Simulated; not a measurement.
# Li4Mn2Si2O8, r2SCAN: a self-consistent calculation at fixed positions

Program: an electronic-structure code (development build), plane waves with its own PAW datasets. The cell is a known structure type with other elements put in, then strained and with its atoms displaced. It was generated, and needn't be a real material.

## Input

Lengths are in Å, energies in eV and positions fractional. Keys for the starting density, mixing and convergence are left out.

```yaml
crystal:
  lattice:
    - [6.160851, -0.010297, -0.006549]
    - [-0.008778, 5.27588, -0.139593]
    - [-0.005187, -0.129699, 4.876264]
  atoms:
    - { symbol: Li, position: [0.246442, 0.338495, 0.004505] }
    - { symbol: Li, position: [0.264522, 0.67608, 0.502658] }
    - { symbol: Li, position: [0.750892, 0.332827, 0.013182] }
    - { symbol: Li, position: [0.73742, 0.664733, 0.507127] }
    - { symbol: Mn, position: [0.498988, 0.838484, 0.986421] }
    - { symbol: Mn, position: [0.006377, 0.169196, 0.497231] }
    - { symbol: Si, position: [0.993202, 0.822362, 0.011932] }
    - { symbol: Si, position: [0.49791, 0.175154, 0.506619] }
    - { symbol: O, position: [0.224404, 0.684647, 0.894533] }
    - { symbol: O, position: [0.285753, 0.309552, 0.400387] }
    - { symbol: O, position: [0.774244, 0.690956, 0.890681] }
    - { symbol: O, position: [0.728383, 0.318289, 0.39416] }
    - { symbol: O, position: [0.996389, 0.128435, 0.92794] }
    - { symbol: O, position: [0.502345, 0.872543, 0.421612] }
    - { symbol: O, position: [0.50204, 0.170202, 0.848926] }
    - { symbol: O, position: [0.001707, 0.837039, 0.356591] }
kpoints:
  mp_grid: { grid: [3, 4, 4], shift: [0.0, 0.5, 0.0] }
magnetization:
  spin_polarized: false
scf:
  occupations: { method: fermi_dirac }
  lower_state_search: "off"
hamiltonian:
  pseudopotentials: { kind: paw }
  xc: r2scan
basis:
  ecutwfc: 500
```

## Result

- Free energy: -14466.7309 eV per cell, -904.1707 eV per atom (its zero depends on the PAW datasets)
- Energy extrapolated to zero smearing: -14466.6092 eV per cell
- Valence electrons: 98
- k-points at the start of the run: 24
- Spin: not polarised

Electrons near each atom are the smooth valence density's integral over a sphere (radii in Å: Li 1.40, Mn 1.40, Si 1.40, O 0.95). The spheres may overlap, only waves up to 11 Å⁻¹ are summed, and the values aren't ionic charges.

| Atom | Electrons |
|---|---|
| Li 1 | 3.84 |
| Li 2 | 3.93 |
| Li 3 | 4.00 |
| Li 4 | 4.05 |
| Mn 5 | 14.99 |
| Mn 6 | 14.98 |
| Si 7 | 6.68 |
| Si 8 | 6.99 |
| O 9 | 5.87 |
| O 10 | 5.93 |
| O 11 | 5.92 |
| O 12 | 5.85 |
| O 13 | 5.83 |
| O 14 | 5.89 |
| O 15 | 5.89 |
| O 16 | 5.89 |

Long-wave Fourier components of the smooth valence density, as its integral over the cell times exp(-iG·r), in electrons:

| h k l | d, Å | Re | Im |
|---|---|---|---|
| 1 0 0 | 6.161 | -0.65 | -0.20 |
| 0 1 0 | 5.270 | 15.4 | -0.36 |
| 0 0 1 | 4.871 | -0.36 | 0.90 |
| 1 -1 0 | 4.012 | 0.19 | 12.8 |
| 1 1 0 | 3.998 | -0.41 | -13.4 |
| 1 0 -1 | 3.825 | -14.1 | 3.35 |
| 1 0 1 | 3.817 | -14.0 | -2.22 |
| 0 1 -1 | 3.676 | 2.54 | 17.8 |
| 0 1 1 | 3.486 | -1.90 | 17.6 |
| 1 -1 1 | 3.158 | -9.47 | -1.19 |
| 1 1 -1 | 3.156 | -7.50 | 3.35 |
| 2 0 0 | 3.080 | 16.2 | -0.05 |
| 1 -1 -1 | 3.039 | -7.85 | 2.32 |
| 1 1 1 | 3.029 | -7.33 | -1.42 |

This state isn't known to be the ground state.
